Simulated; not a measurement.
# Ge4O16Ag4Li8, a composed functional: a self-consistent calculation at fixed positions

Program: an electronic-structure code (development build), plane waves with its own PAW datasets. The cell is a slab in vacuum. It was generated, and needn't be a real material.

## Input

Lengths are in Å, energies in eV and positions fractional. Keys for the starting density, mixing and convergence are left out.

```yaml
crystal:
  lattice:
    - [5.383218, 0.0, 0.0]
    - [-0.725922, 8.348478, 0.0]
    - [0.0, 0.0, 17.074677]
  atoms:
    - { symbol: Ge, position: [0.18856, 0.19953, 0.198373] }
    - { symbol: Ge, position: [0.174463, 0.841025, 0.436243] }
    - { symbol: Ge, position: [0.798468, 0.709212, 0.20418] }
    - { symbol: Ge, position: [0.769658, 0.34048, 0.442293] }
    - { symbol: O, position: [0.185032, 0.33229, 0.109497] }
    - { symbol: O, position: [0.169741, 0.966696, 0.347437] }
    - { symbol: O, position: [0.783259, 0.830425, 0.110974] }
    - { symbol: O, position: [0.781338, 0.477301, 0.348869] }
    - { symbol: O, position: [0.329666, 0.027922, 0.176865] }
    - { symbol: O, position: [0.304384, 0.659278, 0.415702] }
    - { symbol: O, position: [0.667719, 0.154757, 0.037399] }
    - { symbol: O, position: [0.650754, 0.788418, 0.274776] }
    - { symbol: O, position: [0.332404, 0.659274, 0.039014] }
    - { symbol: O, position: [0.323075, 0.292806, 0.277167] }
    - { symbol: O, position: [0.652604, 0.520034, 0.174805] }
    - { symbol: O, position: [0.621695, 0.165337, 0.415437] }
    - { symbol: Ag, position: [0.163887, 0.877427, 0.081372] }
    - { symbol: Ag, position: [0.146438, 0.507734, 0.318161] }
    - { symbol: Ag, position: [0.820291, 0.376522, 0.082375] }
    - { symbol: Ag, position: [0.781925, 0.008854, 0.316722] }
    - { symbol: Li, position: [0.329933, 0.227875, 0.025991] }
    - { symbol: Li, position: [0.315173, 0.862573, 0.255428] }
    - { symbol: Li, position: [0.656555, 0.038023, 0.135183] }
    - { symbol: Li, position: [0.627725, 0.67404, 0.371772] }
    - { symbol: Li, position: [0.322904, 0.538972, 0.140107] }
    - { symbol: Li, position: [0.296118, 0.177808, 0.377092] }
    - { symbol: Li, position: [0.664168, 0.729444, 0.021429] }
    - { symbol: Li, position: [0.634124, 0.364089, 0.259759] }
    - { symbol: O, position: [0.141426, 0.680955, 0.212725] }
    - { symbol: O, position: [0.137776, 0.315412, 0.458514] }
    - { symbol: O, position: [0.811889, 0.191111, 0.216574] }
    - { symbol: O, position: [0.832213, 0.814863, 0.452147] }
kpoints:
  mp_grid: { grid: [4, 2, 1], shift: [0.0, 0.0, 0.0] }
magnetization:
  spin_polarized: false
scf:
  occupations: { method: gaussian, width: 0.1122 }
  lower_state_search: "off"
hamiltonian:
  pseudopotentials: { kind: paw }
  xc: { exchange: { slater: 0.81, rpw86: 0.19 }, correlation: lyp }
basis:
  ecutwfc: 420
```

## Result

- Free energy: -57058.3311 eV per cell, -1783.0728 eV per atom (its zero depends on the PAW datasets)
- Energy extrapolated to zero smearing: -57058.2282 eV per cell
- Valence electrons: 252
- k-points at the start of the run: 6
- Spin: not polarised

Electrons near each atom are the smooth valence density's integral over a sphere (radii in Å: Ge 1.40, O 0.95, Ag 1.40, Li 1.40). The spheres may overlap, only waves up to 11 Å⁻¹ are summed, and the values aren't ionic charges.

| Atom | Electrons |
|---|---|
| Ge 1 | 14.55 |
| Ge 2 | 13.77 |
| Ge 3 | 14.86 |
| Ge 4 | 13.63 |
| O 5 | 5.63 |
| O 6 | 5.60 |
| O 7 | 5.62 |
| O 8 | 5.58 |
| O 9 | 5.71 |
| O 10 | 5.59 |
| O 11 | 5.42 |
| O 12 | 5.85 |
| O 13 | 5.39 |
| O 14 | 5.76 |
| O 15 | 5.66 |
| O 16 | 5.65 |
| Ag 17 | 17.99 |
| Ag 18 | 18.07 |
| Ag 19 | 18.01 |
| Ag 20 | 18.02 |
| Li 21 | 3.09 |
| Li 22 | 3.89 |
| Li 23 | 3.80 |
| Li 24 | 3.79 |
| Li 25 | 3.80 |
| Li 26 | 3.81 |
| Li 27 | 3.37 |
| Li 28 | 4.25 |
| O 29 | 5.57 |
| O 30 | 5.36 |
| O 31 | 5.50 |
| O 32 | 5.44 |

Long-wave Fourier components of the smooth valence density, as its integral over the cell times exp(-iG·r), in electrons:

| h k l | d, Å | Re | Im |
|---|---|---|---|
| 0 0 1 | 17.075 | 3.21 | -168 |
| 0 0 2 | 8.537 | -13.2 | -2.10 |
| 0 1 0 | 8.348 | 0.07 | 0.03 |
| 0 1 1 | 7.500 | 1.70 | -0.27 |
| 0 1 -1 | 7.500 | 0.31 | 0.33 |
| 0 1 2 | 5.969 | -1.91 | -1.60 |
| 0 1 -2 | 5.969 | 1.02 | -0.88 |
| 0 0 3 | 5.692 | 1.63 | -53.5 |
| 1 0 0 | 5.363 | 29.9 | 4.29 |
| 1 0 1 | 5.117 | -1.54 | -21.5 |
| 1 0 -1 | 5.117 | -7.69 | 19.3 |
| 0 1 3 | 4.703 | 0.30 | 2.19 |
| 0 1 -3 | 4.703 | 0.72 | 2.12 |
| 1 -1 0 | 4.701 | -16.2 | -9.14 |

This state isn't known to be the ground state.
